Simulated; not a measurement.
# Ge2Rh4, PBE with spin-orbit coupling: a self-consistent calculation at fixed positions

Program: an electronic-structure code (development build), plane waves with its own PAW datasets. The cell is a known structure type with other elements put in, then strained and with its atoms displaced. It was generated, and needn't be a real material.

## Input

Lengths are in Å, energies in eV and positions fractional. Keys for the starting density, mixing and convergence are left out.

```yaml
crystal:
  lattice:
    - [0.003493, 3.370159, 3.38528]
    - [3.388543, -0.003205, 3.391978]
    - [3.388486, 3.3768, -0.003148]
  atoms:
    - { symbol: Ge, position: [0.005289, 0.989033, 0.972559] }
    - { symbol: Ge, position: [0.238538, 0.239521, 0.248018] }
    - { symbol: Rh, position: [0.653519, 0.602055, 0.616072], spin: 1, spin_axis: [0.70833, 0.70588, -0.00066] }
    - { symbol: Rh, position: [0.151449, 0.659874, 0.573955], spin: 1, spin_axis: [0.70833, 0.70588, -0.00066] }
    - { symbol: Rh, position: [0.607313, 0.65945, 0.101009], spin: 1, spin_axis: [0.70833, 0.70588, -0.00066] }
    - { symbol: Rh, position: [0.604511, 0.143512, 0.662038], spin: 1, spin_axis: [0.70833, 0.70588, -0.00066] }
kpoints:
  mp_grid: { grid: [5, 5, 5], shift: [0.0, 0.5, 0.5] }
magnetization:
  noncollinear: true
  spin_orbit: true
scf:
  occupations: { method: cold, width: 0.2614 }
hamiltonian:
  pseudopotentials: { kind: paw_fr }
  xc: pbe
basis:
  ecutwfc: 420
```

## Result

- Free energy: -34203.6295 eV per cell, -5700.6049 eV per atom (its zero depends on the PAW datasets)
- Energy extrapolated to zero smearing: -34203.6327 eV per cell
- Valence electrons: 96
- k-points at the start of the run: 125
- Spin: spinor wavefunctions, with every site's spin moment under 0.01 μB

Electrons near each atom are the smooth valence density's integral over a sphere (radii in Å: Ge 1.40, Rh 1.40). The spheres may overlap, only waves up to 11 Å⁻¹ are summed, and the values aren't ionic charges.

| Atom | Electrons |
|---|---|
| Ge 1 | 13.14 |
| Ge 2 | 13.16 |
| Rh 3 | 17.22 |
| Rh 4 | 17.24 |
| Rh 5 | 17.30 |
| Rh 6 | 17.31 |

Long-wave Fourier components of the smooth valence density, as its integral over the cell times exp(-iG·r), in electrons:

| h k l | d, Å | Re | Im |
|---|---|---|---|
| 0 1 0 | 3.911 | -4.41 | 9.02 |
| 0 0 1 | 3.911 | -6.45 | 8.48 |
| 1 1 1 | 3.906 | -11.1 | -2.38 |
| 1 0 0 | 3.901 | -8.22 | 4.58 |
| 1 1 0 | 3.390 | 2.72 | -1.84 |
| 0 1 1 | 3.387 | 8.05 | 1.19 |
| 1 0 1 | 3.375 | -7.56 | 0.17 |
| 1 2 1 | 2.397 | 16.2 | 1.60 |
| 0 1 -1 | 2.395 | 15.9 | -1.99 |
| 1 0 -1 | 2.395 | 16.6 | 4.20 |
| 1 1 2 | 2.392 | 14.9 | 0.50 |
| 1 -1 0 | 2.389 | 15.9 | -3.29 |
| 2 1 1 | 2.388 | 16.5 | 7.14 |
| 1 2 0 | 2.045 | 15.0 | 19.7 |

This state isn't known to be the ground state.
